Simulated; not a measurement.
# FeAlF5, r2SCAN +U: a self-consistent calculation at fixed positions

Program: an electronic-structure code (development build), plane waves with its own PAW datasets. The cell is strained, with displaced atoms. It was generated, and needn't be a real material.

## Input

Lengths are in Å, energies in eV and positions fractional. Keys for the starting density, mixing and convergence are left out.

```yaml
crystal:
  lattice:
    - [-0.006601, 0.003696, 3.586189]
    - [3.728936, -3.112017, 1.78298]
    - [3.750446, 3.129873, -1.796765]
  atoms:
    - { symbol: Fe, position: [0.991344, 0.999299, 0.001822] }
    - { symbol: Al, position: [0.003958, 0.494067, 0.498826] }
    - { symbol: F, position: [0.984315, 0.747022, 0.743129] }
    - { symbol: F, position: [0.997617, 0.258456, 0.250422] }
    - { symbol: F, position: [0.503943, 0.498398, 0.499352] }
    - { symbol: F, position: [0.712753, 0.791696, 0.212452] }
    - { symbol: F, position: [0.291998, 0.209108, 0.787582] }
kpoints:
  mp_grid: { grid: [6, 4, 4], shift: [0.0, 0.0, 0.0] }
magnetization:
  spin_polarized: true
scf:
  occupations: { method: fermi_dirac }
hamiltonian:
  pseudopotentials: { kind: paw }
  xc: r2scan
  hubbard:
    projectors: atomic
    sites: [{ species: Fe, l: d, u: 4.24, j: 0.9 }]
basis:
  ecutwfc: 500
```

## Result

- Free energy: -9082.4325 eV per cell, -1297.4904 eV per atom (its zero depends on the PAW datasets)
- Energy extrapolated to zero smearing: -9082.4325 eV per cell
- Valence electrons: 54
- k-points at the start of the run: 52
- Spin: collinear
- Total spin moment of the cell: about 4.0 μB

Electrons near each atom are the smooth valence density's integral over a sphere (radii in Å: Fe 1.40, Al 1.40, F 0.96). The spheres may overlap, only waves up to 11 Å⁻¹ are summed, and the values aren't ionic charges. The spin moments are the program's own, from other spheres that don't overlap.

| Atom | Electrons | Spin moment, μB |
|---|---|---|
| Fe 1 | 15.31 | 3.38 |
| Al 2 | 4.53 | 0.00 |
| F 3 | 6.81 | 0.04 |
| F 4 | 6.83 | 0.04 |
| F 5 | 6.86 | 0.00 |
| F 6 | 6.80 | 0.03 |
| F 7 | 6.81 | 0.03 |

Eigenvalues of the Hubbard occupation matrices (spin up; spin down):

- Fe 1 3d: 0.99 1.00 1.00 1.00 1.00; 0.05 0.06 0.06 0.17 0.99

Long-wave Fourier components of the smooth valence density, as its integral over the cell times exp(-iG·r), in electrons:

| h k l | d, Å | Re | Im |
|---|---|---|---|
| 0 0 1 | 4.805 | 8.47 | -0.19 |
| 0 1 0 | 4.783 | 8.59 | -0.04 |
| 0 1 1 | 3.740 | 19.2 | -0.03 |
| 1 0 -1 | 3.238 | 5.65 | 0.80 |
| 1 1 0 | 3.229 | 4.55 | 0.76 |
| 0 1 -1 | 3.123 | 18.8 | -0.17 |
| 1 0 0 | 3.113 | 14.7 | 1.43 |
| 1 1 -1 | 3.107 | 14.7 | 1.18 |
| 0 0 2 | 2.403 | -3.36 | -0.57 |
| 1 0 -2 | 2.397 | -6.49 | 0.80 |
| 1 -1 -1 | 2.393 | -6.91 | 0.30 |
| 1 1 1 | 2.391 | -6.41 | 0.00 |
| 0 2 0 | 2.391 | -3.12 | 0.57 |
| 1 2 0 | 2.383 | -6.81 | 0.50 |

This state isn't known to be the ground state.
